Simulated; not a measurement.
# Sm2O2S, r2SCAN +U with spin-orbit coupling: a self-consistent calculation at fixed positions

Program: an electronic-structure code (development build), plane waves with its own PAW datasets. The cell is a known structure type with other elements put in, at an estimated volume. It was generated, and needn't be a real material.

## Input

Lengths are in Å, energies in eV and positions fractional. Keys for the starting density, mixing and convergence are left out.

```yaml
crystal:
  lattice:
    - [3.887012, 0.0, 0.0]
    - [-1.943506, 3.366252, 0.0]
    - [0.0, 0.0, 6.724274]
  atoms:
    - { symbol: Sm, position: [0.33333, 0.66666, 0.2783], spin: 5, spin_axis: [0.0, 0.0, 1.0] }
    - { symbol: Sm, position: [0.66666, 0.33333, 0.7217], spin: -5, spin_axis: [0.0, 0.0, 1.0] }
    - { symbol: O, position: [0.33333, 0.66666, 0.642] }
    - { symbol: O, position: [0.66666, 0.33333, 0.358] }
    - { symbol: S, position: [0.0, 0.0, 0.0] }
kpoints:
  mp_grid: { grid: [5, 5, 3], shift: [0.0, 0.0, 0.5] }
magnetization:
  noncollinear: true
  spin_orbit: true
scf:
  occupations: { method: fermi_dirac }
hamiltonian:
  pseudopotentials: { kind: paw_fr }
  xc: r2scan
  hubbard:
    projectors: all-electron-ortho-atomic
    sites: [{ species: Sm, l: f, u_eff: 6.0 }]
basis:
  ecutwfc: 500
```

## Result

- Free energy: -18533.5885 eV per cell, -3706.7177 eV per atom (its zero depends on the PAW datasets)
- Energy extrapolated to zero smearing: -18533.5885 eV per cell
- Valence electrons: 50
- k-points at the start of the run: 16
- Spin: spinor wavefunctions
- Total spin moment of the cell: about (0.0, 0.0, 0.0) μB

Electrons near each atom are the smooth valence density's integral over a sphere (radii in Å: Sm 1.40, O 0.95, S 1.32). The spheres may overlap, only waves up to 11 Å⁻¹ are summed, and the values aren't ionic charges. The spin moments are the program's own, under a smooth weight round each atom that overlaps its neighbours', so an atom can show some of a neighbour's spin and they needn't add up to the total.

| Atom | Electrons | Spin moment (x, y, z), μB |
|---|---|---|
| Sm 1 | 13.61 | 0.00, 0.00, 4.77 |
| Sm 2 | 13.61 | 0.00, 0.00, -4.77 |
| O 3 | 5.74 | 0.00, 0.00, -0.07 |
| O 4 | 5.74 | 0.00, 0.00, 0.07 |
| S 5 | 5.48 | 0.00, 0.00, 0.00 |

Eigenvalues of the Hubbard occupation matrices (spin and orbital together):

- Sm 1 4f: 0.01 0.01 0.01 0.01 0.01 0.01 0.01 0.02 0.03 0.99 0.99 0.99 0.99 0.99
- Sm 2 4f: 0.01 0.01 0.01 0.01 0.01 0.01 0.01 0.02 0.03 0.99 0.99 0.99 0.99 0.99

Long-wave Fourier components of the smooth valence density, as its integral over the cell times exp(-iG·r), in electrons:

| h k l | d, Å | Re | Im |
|---|---|---|---|
| 0 0 1 | 6.724 | -6.81 | 0.00 |
| 0 1 0 | 3.366 | -11.3 | 0.00 |
| 1 0 0 | 3.366 | -11.3 | 0.00 |
| 1 -1 0 | 3.366 | -11.3 | 0.00 |
| 0 0 2 | 3.362 | -16.6 | 0.00 |
| 0 1 1 | 3.010 | 15.7 | 0.00 |
| 0 1 -1 | 3.010 | -1.25 | 0.00 |
| 1 0 1 | 3.010 | -1.25 | 0.00 |
| 1 0 -1 | 3.010 | 15.7 | 0.00 |
| 1 -1 1 | 3.010 | 15.7 | 0.00 |
| 1 -1 -1 | 3.010 | -1.25 | 0.00 |
| 0 1 2 | 2.379 | 10.9 | 0.00 |
| 0 1 -2 | 2.379 | 6.15 | 0.00 |
| 1 0 2 | 2.379 | 6.15 | 0.00 |

This state isn't known to be the ground state. An open f shell has many self-consistent states, and a run often ends in a higher one.
